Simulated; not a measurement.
# CH4, a composed functional: a self-consistent calculation at fixed positions

Program: an electronic-structure code (development build), plane waves with its own PAW datasets. The system is an isolated atom, molecule or cluster in a periodic box.

## Input

Lengths are in Å, energies in eV and positions fractional. Keys for the starting density, mixing and convergence are left out.

```yaml
crystal:
  lattice:
    - [11.327563, 0.0, 0.0]
    - [0.0, 11.411204, 0.0]
    - [0.0, 0.0, 11.266645]
  atoms:
    - { symbol: C, position: [0.493211555, 0.487318856, 0.521772934] }
    - { symbol: H, position: [0.515676075, 0.498187753, 0.430766322] }
    - { symbol: H, position: [0.571550284, 0.465237431, 0.569233678] }
    - { symbol: H, position: [0.463490962, 0.574690714, 0.560218954] }
    - { symbol: H, position: [0.428449716, 0.425309286, 0.53391474] }
kpoints:
  mp_grid: { grid: [1, 1, 1], shift: [0.0, 0.0, 0.0] }
magnetization:
  spin_polarized: false
scf:
  occupations: { method: fermi_dirac }
  lower_state_search: "off"
hamiltonian:
  pseudopotentials: { kind: paw }
  xc: { exchange: r2scan, correlation: pbe }
basis:
  ecutwfc: 500
```

## Result

- Free energy: -317.1192 eV per cell, -63.4238 eV per atom (its zero depends on the PAW datasets)
- Energy extrapolated to zero smearing: -317.1192 eV per cell
- Valence electrons: 8
- k-points at the start of the run: 1
- Spin: not polarised

Electrons near each atom are the smooth valence density's integral over a sphere (radii in Å: C 1.06, H 0.66). The spheres may overlap, only waves up to 11 Å⁻¹ are summed, and the values aren't ionic charges.

| Atom | Electrons |
|---|---|
| C 1 | 4.69 |
| H 2 | 0.91 |
| H 3 | 0.91 |
| H 4 | 0.82 |
| H 5 | 0.96 |

Long-wave Fourier components of the smooth valence density, as its integral over the cell times exp(-iG·r), in electrons:

| h k l | d, Å | Re | Im |
|---|---|---|---|
| 0 1 0 | 11.411 | -7.50 | -0.52 |
| 1 0 0 | 11.328 | -7.52 | -0.29 |
| 0 0 1 | 11.267 | -7.44 | 1.09 |
| 1 1 0 | 8.039 | 7.05 | 0.69 |
| 1 -1 0 | 8.039 | 7.06 | -0.23 |
| 0 1 1 | 8.017 | 7.03 | -0.48 |
| 0 1 -1 | 8.017 | 6.92 | 1.49 |
| 1 0 1 | 7.988 | 7.04 | -0.69 |
| 1 0 -1 | 7.988 | 6.94 | 1.29 |
| 1 1 1 | 6.544 | -6.63 | 0.24 |
| 1 1 -1 | 6.544 | -6.47 | -1.61 |
| 1 -1 1 | 6.544 | -6.58 | 1.08 |
| 1 -1 -1 | 6.544 | -6.59 | -0.67 |
| 0 2 0 | 5.706 | 6.19 | 0.94 |

This state isn't known to be the ground state.
